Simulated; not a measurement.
# SiF6N2, RPBE: a self-consistent calculation at fixed positions

Program: an electronic-structure code (development build), plane waves with its own PAW datasets. The cell is strained, with displaced atoms. It was generated, and needn't be a real material.

## Input

Lengths are in Å, energies in eV and positions fractional. Keys for the starting density, mixing and convergence are left out.

```yaml
crystal:
  lattice:
    - [5.700401, -0.001667, 0.035815]
    - [-2.851644, 4.93686, 0.017041]
    - [0.029659, 0.033419, 4.699432]
  atoms:
    - { symbol: Si, position: [0.97839, 0.003406, 0.007211] }
    - { symbol: F, position: [0.133615, 0.857991, 0.159804] }
    - { symbol: F, position: [0.123246, 0.270364, 0.224797] }
    - { symbol: F, position: [0.716308, 0.848326, 0.158003] }
    - { symbol: F, position: [0.863614, 0.144213, 0.805092] }
    - { symbol: F, position: [0.259316, 0.150967, 0.79567] }
    - { symbol: F, position: [0.878374, 0.755651, 0.829689] }
    - { symbol: "N", position: [0.328147, 0.66606, 0.253487] }
    - { symbol: "N", position: [0.671019, 0.368033, 0.73992] }
kpoints:
  mp_grid: { grid: [4, 4, 4], shift: [0.5, 0.0, 0.5] }
magnetization:
  spin_polarized: false
scf:
  occupations: { method: fermi_dirac }
  lower_state_search: "off"
hamiltonian:
  pseudopotentials: { kind: paw }
  xc: rpbe
basis:
  ecutwfc: 420
```

## Result

- Free energy: -6256.8386 eV per cell, -695.2043 eV per atom (its zero depends on the PAW datasets)
- Energy extrapolated to zero smearing: -6256.7060 eV per cell
- Valence electrons: 56
- k-points at the start of the run: 32
- Spin: not polarised

Electrons near each atom are the smooth valence density's integral over a sphere (radii in Å: Si 1.40, F 0.96, N 1.02). The spheres may overlap, only waves up to 11 Å⁻¹ are summed, and the values aren't ionic charges.

| Atom | Electrons |
|---|---|
| Si 1 | 11.20 |
| F 2 | 6.77 |
| F 3 | 6.73 |
| F 4 | 6.91 |
| F 5 | 6.81 |
| F 6 | 6.73 |
| F 7 | 6.89 |
| N 8 | 3.96 |
| N 9 | 3.94 |

Long-wave Fourier components of the smooth valence density, as its integral over the cell times exp(-iG·r), in electrons:

| h k l | d, Å | Re | Im |
|---|---|---|---|
| 1 -1 0 | 4.938 | 14.2 | 1.25 |
| 0 1 0 | 4.936 | 12.2 | 0.46 |
| 1 0 0 | 4.935 | 14.2 | 0.16 |
| 0 0 1 | 4.699 | 16.5 | 0.67 |
| 1 0 1 | 3.434 | -4.17 | 2.52 |
| 0 1 1 | 3.428 | 18.4 | 5.06 |
| 1 -1 1 | 3.410 | 17.2 | 0.89 |
| 1 -1 -1 | 3.397 | -4.49 | -2.28 |
| 0 1 -1 | 3.379 | -3.75 | 3.02 |
| 1 0 -1 | 3.373 | 17.1 | 1.44 |
| 1 -2 0 | 2.851 | -0.60 | 0.62 |
| 2 -1 0 | 2.850 | -0.03 | 0.23 |
| 1 1 0 | 2.849 | 0.23 | -0.52 |
| 2 -2 0 | 2.469 | -12.5 | -0.97 |

This state isn't known to be the ground state.
